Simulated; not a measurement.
# Cd2Er4S8, PBE: a self-consistent calculation at fixed positions

Program: an electronic-structure code (development build), plane waves with its own PAW datasets. The cell is strained, with displaced atoms. It was generated, and needn't be a real material.

## Input

Lengths are in Å, energies in eV and positions fractional. Keys for the starting density, mixing and convergence are left out.

```yaml
crystal:
  lattice:
    - [-0.074551, 5.286299, 5.171452]
    - [5.506329, -0.064551, 5.161452]
    - [5.606949, 5.376919, -0.165171]
  atoms:
    - { symbol: Cd, position: [0.119503, 0.113622, 0.132388] }
    - { symbol: Cd, position: [0.859129, 0.873445, 0.883141] }
    - { symbol: Er, position: [0.511135, 0.510819, 0.495414] }
    - { symbol: Er, position: [0.988852, 0.490417, 0.508038] }
    - { symbol: Er, position: [0.51408, 0.508766, 0.977045] }
    - { symbol: Er, position: [0.516774, 0.009867, 0.484334] }
    - { symbol: S, position: [0.275733, 0.25314, 0.260707] }
    - { symbol: S, position: [0.272602, 0.753166, 0.726961] }
    - { symbol: S, position: [0.252611, 0.272798, 0.72415] }
    - { symbol: S, position: [0.732915, 0.257981, 0.752959] }
    - { symbol: S, position: [0.703469, 0.284076, 0.253484] }
    - { symbol: S, position: [0.75337, 0.748459, 0.730254] }
    - { symbol: S, position: [0.29041, 0.70618, 0.257487] }
    - { symbol: S, position: [0.752291, 0.73911, 0.278021] }
kpoints:
  mp_grid: { grid: [3, 3, 3], shift: [0.0, 0.0, 0.0] }
magnetization:
  spin_polarized: false
scf:
  occupations: { method: fermi_dirac }
  lower_state_search: "off"
hamiltonian:
  pseudopotentials: { kind: paw }
  xc: pbe
basis:
  ecutwfc: 420
```

## Result

- Free energy: -72087.8283 eV per cell, -5149.1306 eV per atom (its zero depends on the PAW datasets)
- Energy extrapolated to zero smearing: -72086.7927 eV per cell
- Valence electrons: 176
- k-points at the start of the run: 14
- Spin: not polarised

Electrons near each atom are the smooth valence density's integral over a sphere (radii in Å: Cd 1.40, Er 1.40, S 1.32). The spheres may overlap, only waves up to 11 Å⁻¹ are summed, and the values aren't ionic charges.

| Atom | Electrons |
|---|---|
| Cd 1 | 18.66 |
| Cd 2 | 18.85 |
| Er 3 | 20.28 |
| Er 4 | 20.16 |
| Er 5 | 20.19 |
| Er 6 | 20.23 |
| S 7 | 5.45 |
| S 8 | 5.42 |
| S 9 | 5.39 |
| S 10 | 5.53 |
| S 11 | 5.52 |
| S 12 | 5.54 |
| S 13 | 5.44 |
| S 14 | 5.54 |

Long-wave Fourier components of the smooth valence density, as its integral over the cell times exp(-iG·r), in electrons:

| h k l | d, Å | Re | Im |
|---|---|---|---|
| 0 0 1 | 6.370 | -17.5 | 0.04 |
| 1 0 0 | 6.224 | -19.1 | 8.10 |
| 0 1 0 | 6.217 | -16.7 | 1.04 |
| 1 1 1 | 6.111 | 16.1 | 0.71 |
| 0 1 1 | 5.592 | 1.30 | -2.34 |
| 1 0 1 | 5.362 | -0.94 | 0.32 |
| 1 1 0 | 5.245 | 0.05 | -3.21 |
| 1 0 -1 | 3.889 | 31.1 | -0.88 |
| 1 1 2 | 3.878 | -31.5 | -1.42 |
| 1 -1 0 | 3.862 | 31.7 | 0.22 |
| 0 1 -1 | 3.805 | 31.1 | 6.50 |
| 1 2 1 | 3.765 | -30.6 | -7.75 |
| 2 1 1 | 3.696 | -30.4 | 0.56 |
| 0 1 2 | 3.383 | -48.2 | 0.61 |

This state isn't known to be the ground state.
